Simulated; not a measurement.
# TbBi2ClO4, r2SCAN +U: a self-consistent calculation at fixed positions

Program: an electronic-structure code (development build), plane waves with its own PAW datasets. The cell is a slab in vacuum. It was generated, and needn't be a real material.

## Input

Lengths are in Å, energies in eV and positions fractional. Keys for the starting density, mixing and convergence are left out.

```yaml
crystal:
  lattice:
    - [3.836372, 0.0, 0.0]
    - [0.004205, 4.029309, 0.0]
    - [0.0, 0.0, 24.04401883]
  atoms:
    - { symbol: Tb, position: [0.952348, 0.013074, 0.54033275] }
    - { symbol: Bi, position: [0.55109, 0.521099, 0.44394423] }
    - { symbol: Bi, position: [0.516182, 0.456613, 0.64648173] }
    - { symbol: Cl, position: [0.034562, 0.00193, 0.35351827] }
    - { symbol: O, position: [0.479757, 0.991085, 0.50012657] }
    - { symbol: O, position: [0.061477, 0.414822, 0.47891665] }
    - { symbol: O, position: [0.447281, 0.961263, 0.59869407] }
    - { symbol: O, position: [0.067417, 0.464936, 0.60724255] }
kpoints:
  mp_grid: { grid: [5, 5, 1], shift: [0.0, 0.5, 0.0] }
magnetization:
  spin_polarized: true
scf:
  occupations: { method: gaussian, width: 0.0249 }
hamiltonian:
  pseudopotentials: { kind: paw }
  xc: r2scan
  hubbard: { projectors: atomic, sites: [{ species: Tb, l: f, u_eff: 6.76 }] }
efield:
  axis: 3
  dipole_correction: true
basis:
  ecutwfc: 500
```

## Result

- Free energy: -38139.1531 eV per cell, -4767.3941 eV per atom (its zero depends on the PAW datasets)
- Energy extrapolated to zero smearing: -38139.1529 eV per cell
- Valence electrons: 80
- k-points at the start of the run: 13
- Spin: collinear
- Total spin moment of the cell: about 5.8 μB

Electrons near each atom are the smooth valence density's integral over a sphere (radii in Å: Tb 1.40, Bi 1.40, Cl 1.28, O 0.95). The spheres may overlap, only waves up to 11 Å⁻¹ are summed, and the values aren't ionic charges. The spin moments are the program's own, from other spheres that don't overlap.

| Atom | Electrons | Spin moment, μB |
|---|---|---|
| Tb 1 | 16.93 | 5.84 |
| Bi 2 | 12.66 | 0.00 |
| Bi 3 | 12.88 | 0.00 |
| Cl 4 | 6.05 | -0.17 |
| O 5 | 5.78 | -0.02 |
| O 6 | 5.78 | -0.02 |
| O 7 | 5.66 | -0.01 |
| O 8 | 5.76 | -0.01 |

Eigenvalues of the Hubbard occupation matrices (spin up; spin down):

- Tb 1 4f: 1.00 1.00 1.00 1.00 1.00 1.00 1.00; 0.01 0.01 0.01 0.01 0.01 0.03 1.00

Long-wave Fourier components of the smooth valence density, as its integral over the cell times exp(-iG·r), in electrons:

| h k l | d, Å | Re | Im |
|---|---|---|---|
| 0 0 1 | 24.044 | -66.7 | 12.2 |
| 0 0 2 | 12.022 | 35.9 | -16.7 |
| 0 0 3 | 8.015 | -7.65 | 11.6 |
| 0 0 4 | 6.011 | -4.20 | -1.55 |
| 0 0 5 | 4.809 | 0.45 | -6.65 |
| 0 1 0 | 4.029 | -0.15 | -4.82 |
| 0 0 6 | 4.007 | 7.59 | 8.90 |
| 0 1 1 | 3.974 | 0.26 | -0.52 |
| 0 1 -1 | 3.974 | -4.65 | 7.94 |
| 1 0 0 | 3.836 | -1.87 | 0.66 |
| 0 1 2 | 3.820 | 4.25 | -1.68 |
| 0 1 -2 | 3.820 | 10.3 | -1.03 |
| 1 0 1 | 3.788 | 0.27 | -6.51 |
| 1 0 -1 | 3.788 | -0.68 | 4.34 |

This state isn't known to be the ground state. An open f shell has many self-consistent states, and a run often ends in a higher one.
